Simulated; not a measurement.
# Ni4Ge2O8, PBE: a self-consistent calculation at fixed positions

Program: an electronic-structure code (development build), plane waves with its own PAW datasets. The cell is a known structure type with other elements put in, then strained and with its atoms displaced. It was generated, and needn't be a real material.

## Input

Lengths are in Å, energies in eV and positions fractional. Keys for the starting density, mixing and convergence are left out.

```yaml
crystal:
  lattice:
    - [-0.065564, 3.827185, 3.967275]
    - [3.948752, -0.012544, 3.914254]
    - [3.910986, 3.736397, 0.025223]
  atoms:
    - { symbol: Ni, position: [0.014197, 0.993863, 0.9764] }
    - { symbol: Ni, position: [0.550425, 0.996857, 0.974633] }
    - { symbol: Ni, position: [0.019055, 0.986673, 0.533664] }
    - { symbol: Ni, position: [0.047515, 0.44362, 0.996605] }
    - { symbol: Ge, position: [0.680657, 0.57388, 0.646043] }
    - { symbol: Ge, position: [0.356735, 0.390429, 0.393219] }
    - { symbol: O, position: [0.754412, 0.75803, 0.215145] }
    - { symbol: O, position: [0.249739, 0.79114, 0.218589] }
    - { symbol: O, position: [0.745837, 0.748351, 0.771933] }
    - { symbol: O, position: [0.766704, 0.253162, 0.267559] }
    - { symbol: O, position: [0.72623, 0.262408, 0.740502] }
    - { symbol: O, position: [0.25629, 0.231622, 0.753916] }
    - { symbol: O, position: [0.2294, 0.769582, 0.775303] }
    - { symbol: O, position: [0.250672, 0.276104, 0.251321] }
kpoints:
  mp_grid: { grid: [4, 4, 4], shift: [0.0, 0.5, 0.0] }
magnetization:
  spin_polarized: false
scf:
  occupations: { method: fermi_dirac }
  lower_state_search: "off"
hamiltonian:
  pseudopotentials: { kind: paw }
  xc: pbe
basis:
  ecutwfc: 420
```

## Result

- Free energy: -36471.2752 eV per cell, -2605.0911 eV per atom (its zero depends on the PAW datasets)
- Energy extrapolated to zero smearing: -36471.0596 eV per cell
- Valence electrons: 148
- k-points at the start of the run: 32
- Spin: not polarised

Electrons near each atom are the smooth valence density's integral over a sphere (radii in Å: Ni 1.38, Ge 1.40, O 0.95). The spheres may overlap, only waves up to 11 Å⁻¹ are summed, and the values aren't ionic charges.

| Atom | Electrons |
|---|---|
| Ni 1 | 19.37 |
| Ni 2 | 19.63 |
| Ni 3 | 18.92 |
| Ni 4 | 19.03 |
| Ge 5 | 15.85 |
| Ge 6 | 15.73 |
| O 7 | 5.84 |
| O 8 | 5.81 |
| O 9 | 5.94 |
| O 10 | 5.76 |
| O 11 | 6.27 |
| O 12 | 6.04 |
| O 13 | 5.91 |
| O 14 | 5.98 |

Long-wave Fourier components of the smooth valence density, as its integral over the cell times exp(-iG·r), in electrons:

| h k l | d, Å | Re | Im |
|---|---|---|---|
| 1 0 0 | 4.574 | 19.5 | -1.59 |
| 0 1 0 | 4.491 | 14.6 | -5.41 |
| 1 1 1 | 4.472 | -15.7 | 4.10 |
| 0 0 1 | 4.431 | 18.2 | 10.3 |
| 0 1 1 | 3.962 | 5.13 | 6.32 |
| 1 1 0 | 3.928 | 0.00 | 1.42 |
| 1 0 1 | 3.787 | -4.55 | 3.20 |
| 1 0 -1 | 2.798 | 18.5 | -2.20 |
| 1 2 1 | 2.780 | -19.0 | 9.42 |
| 1 -1 0 | 2.774 | 19.4 | 1.57 |
| 2 1 1 | 2.754 | -17.3 | 2.19 |
| 1 1 2 | 2.702 | -18.9 | 1.48 |
| 0 1 -1 | 2.699 | 18.5 | -3.64 |
| 1 -1 -1 | 2.404 | -37.7 | 11.1 |

This state isn't known to be the ground state.
